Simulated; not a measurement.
# Zr4Ni2, a composed functional: a self-consistent calculation at fixed positions

Program: an electronic-structure code (development build), plane waves with its own PAW datasets. The cell matches entry 2310220 of the Crystallography Open Database, at 0.988 times its volume per atom.

## Input

Lengths are in Å, energies in eV and positions fractional. Keys for the starting density, mixing and convergence are left out.

```yaml
crystal:
  lattice:
    - [-3.22558275, 3.22558275, 2.61004774]
    - [3.22558275, -3.22558275, 2.61004774]
    - [3.22558275, 3.22558275, -2.61004774]
  atoms:
    - { symbol: Zr, position: [0.6629, 0.1629, 0.8258] }
    - { symbol: Zr, position: [0.1629, 0.3371, 0.5] }
    - { symbol: Zr, position: [0.3371, 0.8371, 0.1742] }
    - { symbol: Zr, position: [0.8371, 0.6629, 0.5] }
    - { symbol: Ni, position: [0.25, 0.25, 0.0] }
    - { symbol: Ni, position: [0.75, 0.75, 0.0] }
kpoints:
  mp_grid: { grid: [5, 5, 4], shift: [0.0, 0.0, 0.5] }
magnetization:
  spin_polarized: false
scf:
  occupations: { method: fermi_dirac }
  lower_state_search: "off"
hamiltonian:
  pseudopotentials: { kind: paw }
  xc:
    exchange: { pbe: { weight: 1.0, kappa: 0.824, mu: 0.1527 } }
    correlation: pbesol
basis:
  ecutwfc: 420
```

## Result

- Free energy: -28230.9136 eV per cell, -4705.1523 eV per atom (its zero depends on the PAW datasets)
- Energy extrapolated to zero smearing: -28230.8050 eV per cell
- Valence electrons: 84
- k-points at the start of the run: 30
- Spin: not polarised

Electrons near each atom are the smooth valence density's integral over a sphere (radii in Å: Zr 1.40, Ni 1.38). The spheres may overlap, only waves up to 11 Å⁻¹ are summed, and the values aren't ionic charges.

| Atom | Electrons |
|---|---|
| Zr 1 | 10.10 |
| Zr 2 | 10.10 |
| Zr 3 | 10.10 |
| Zr 4 | 10.10 |
| Ni 5 | 17.87 |
| Ni 6 | 17.87 |

Long-wave Fourier components of the smooth valence density, as its integral over the cell times exp(-iG·r), in electrons:

| h k l | d, Å | Re | Im |
|---|---|---|---|
| 0 0 1 | 4.562 | 22.3 | 0.00 |
| 1 -1 0 | 4.562 | 22.3 | 0.00 |
| 1 -1 1 | 3.226 | 16.4 | 0.00 |
| 1 -1 -1 | 3.226 | 16.4 | 0.00 |
| 1 1 -1 | 2.610 | -5.60 | 0.00 |
| 0 1 1 | 2.525 | 14.2 | 0.00 |
| 0 1 -2 | 2.525 | -14.2 | 0.00 |
| 1 0 1 | 2.525 | -14.2 | 0.00 |
| 1 0 -2 | 2.525 | 14.2 | 0.00 |
| 1 -2 0 | 2.525 | -14.2 | 0.00 |
| 1 -2 1 | 2.525 | 14.2 | 0.00 |
| 2 -1 0 | 2.525 | 14.2 | 0.00 |
| 2 -1 -1 | 2.525 | -14.2 | 0.00 |
| 0 0 2 | 2.281 | 26.4 | 0.00 |

This state isn't known to be the ground state.
